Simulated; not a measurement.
# CuRbNa2O2, a composed functional: a self-consistent calculation at fixed positions

Program: an electronic-structure code (development build), plane waves with its own PAW datasets. The cell is a known structure type with other elements put in, at an estimated volume. It was generated, and needn't be a real material.

## Input

Lengths are in Å, energies in eV and positions fractional. Keys for the starting density, mixing and convergence are left out.

```yaml
crystal:
  lattice:
    - [0.0, 4.430167, 0.0]
    - [4.430167, 0.0, 0.0]
    - [2.215084, 2.215084, -5.575335]
  atoms:
    - { symbol: Cu, position: [0.0, 0.0, 0.0], spin: 1.0 }
    - { symbol: Rb, position: [0.581, 0.581, 0.838] }
    - { symbol: Na, position: [0.266, 0.766, 0.468] }
    - { symbol: Na, position: [0.766, 0.266, 0.468] }
    - { symbol: O, position: [0.833, 0.833, 0.334] }
    - { symbol: O, position: [0.159, 0.159, 0.682] }
kpoints:
  mp_grid: { grid: [3, 3, 2], shift: [0, 0, 0] }
magnetization:
  spin_polarized: true
scf:
  occupations: { method: fermi_dirac }
hamiltonian:
  pseudopotentials: { kind: paw }
  xc:
    exchange: pbe
    correlation: pbe
    exx: { coeff: 0.339, omega: 0.288 }
basis:
  ecutwfc: 420
```

## Result

The hybrid ran on the mesh above. Its free energy and density were then corrected to a 5×5×3 mesh, by adding the change that a PBE run showed between the two meshes.

- Free energy: -14003.2907 eV per cell, -2333.8818 eV per atom (its zero depends on the PAW datasets)
- Valence electrons: 58
- k-points at the start of the run: 8
- Spin: collinear, with every site's spin moment under 0.01 μB

Electrons near each atom are the smooth valence density's integral over a sphere (radii in Å: Cu 1.40, Rb 1.40, Na 1.40, O 0.95). The spheres may overlap, only waves up to 11 Å⁻¹ are summed, and the values aren't ionic charges.

| Atom | Electrons |
|---|---|
| Cu 1 | 19.21 |
| Rb 2 | 7.50 |
| Na 3 | 8.38 |
| Na 4 | 8.38 |
| O 5 | 5.67 |
| O 6 | 5.67 |

Long-wave Fourier components of the smooth valence density, as the integral over the cell of the density times exp(-iG·r), in electrons:

| h k l | d, Å | Re | Im |
|---|---|---|---|
| 0 0 1 | 5.575 | -0.02 | 2.93 |
| 0 1 0 | 4.117 | 17.0 | 2.96 |
| 0 1 1 | 4.117 | 17.0 | -2.96 |
| 1 0 0 | 4.117 | 17.0 | 2.96 |
| 1 0 1 | 4.117 | 17.0 | -2.96 |
| 1 1 1 | 3.133 | 15.1 | 0.00 |
| 1 -1 0 | 3.133 | 15.1 | 0.00 |
| 0 1 2 | 2.847 | 5.21 | -3.22 |
| 1 0 2 | 2.847 | 5.21 | -3.22 |
| 1 0 -1 | 2.847 | 5.21 | 3.23 |
| 0 1 -1 | 2.847 | 5.21 | 3.23 |
| 0 0 2 | 2.788 | 19.5 | 9.01 |
| 1 1 0 | 2.731 | 24.5 | -5.89 |
| 1 1 2 | 2.731 | 24.5 | 5.89 |

This state isn't known to be the ground state.
